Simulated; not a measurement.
# AgRh2P2, r2SCAN: a self-consistent calculation at fixed positions

Program: an electronic-structure code (development build), plane waves with its own PAW datasets. The cell is a known structure type with other elements put in, at an estimated volume. It was generated, and needn't be a real material.

## Input

Lengths are in Å, energies in eV and positions fractional. Keys for the starting density, mixing and convergence are left out.

```yaml
crystal:
  lattice:
    - [0.0, 3.59333939, 0.0]
    - [3.59333939, 0.0, 0.0]
    - [1.79667019, 1.79667019, -6.0070945]
  atoms:
    - { symbol: Ag, position: [0.0, 0.0, 0.0] }
    - { symbol: Rh, position: [0.75, 0.25, 0.5] }
    - { symbol: Rh, position: [0.25, 0.75, 0.5] }
    - { symbol: P, position: [0.36, 0.36, 0.28] }
    - { symbol: P, position: [0.64, 0.64, 0.72] }
kpoints:
  mp_grid: { grid: [5, 5, 3], shift: [0.0, 0.0, 0.5] }
magnetization:
  spin_polarized: false
scf:
  occupations: { method: fermi_dirac }
  lower_state_search: "off"
hamiltonian:
  pseudopotentials: { kind: paw }
  xc: r2scan
basis:
  ecutwfc: 500
```

## Result

- Free energy: -21953.2489 eV per cell, -4390.6498 eV per atom (its zero depends on the PAW datasets)
- Energy extrapolated to zero smearing: -21953.2263 eV per cell
- Valence electrons: 63
- k-points at the start of the run: 24
- Spin: not polarised

Electrons near each atom are the smooth valence density's integral over a sphere (radii in Å: Ag 1.40, Rh 1.40, P 1.39). The spheres may overlap, only waves up to 11 Å⁻¹ are summed, and the values aren't ionic charges.

| Atom | Electrons |
|---|---|
| Ag 1 | 17.85 |
| Rh 2 | 17.24 |
| Rh 3 | 17.24 |
| P 4 | 5.41 |
| P 5 | 5.41 |

Long-wave Fourier components of the smooth valence density, as its integral over the cell times exp(-iG·r), in electrons:

| h k l | d, Å | Re | Im |
|---|---|---|---|
| 0 0 1 | 6.007 | -14.5 | 0.00 |
| 0 1 0 | 3.443 | 10.9 | 0.00 |
| 0 1 1 | 3.443 | 10.9 | 0.00 |
| 1 0 0 | 3.443 | 10.9 | 0.00 |
| 1 0 1 | 3.443 | 10.9 | 0.00 |
| 0 0 2 | 3.003 | 30.9 | 0.00 |
| 0 1 2 | 2.675 | 13.9 | 0.00 |
| 0 1 -1 | 2.675 | 13.9 | 0.00 |
| 1 0 2 | 2.675 | 13.9 | 0.00 |
| 1 0 -1 | 2.675 | 13.9 | 0.00 |
| 1 1 1 | 2.541 | -4.98 | 0.00 |
| 1 -1 0 | 2.541 | -4.99 | 0.00 |
| 1 1 2 | 2.340 | 26.5 | 0.00 |
| 1 1 0 | 2.340 | 26.5 | 0.00 |

This state isn't known to be the ground state.
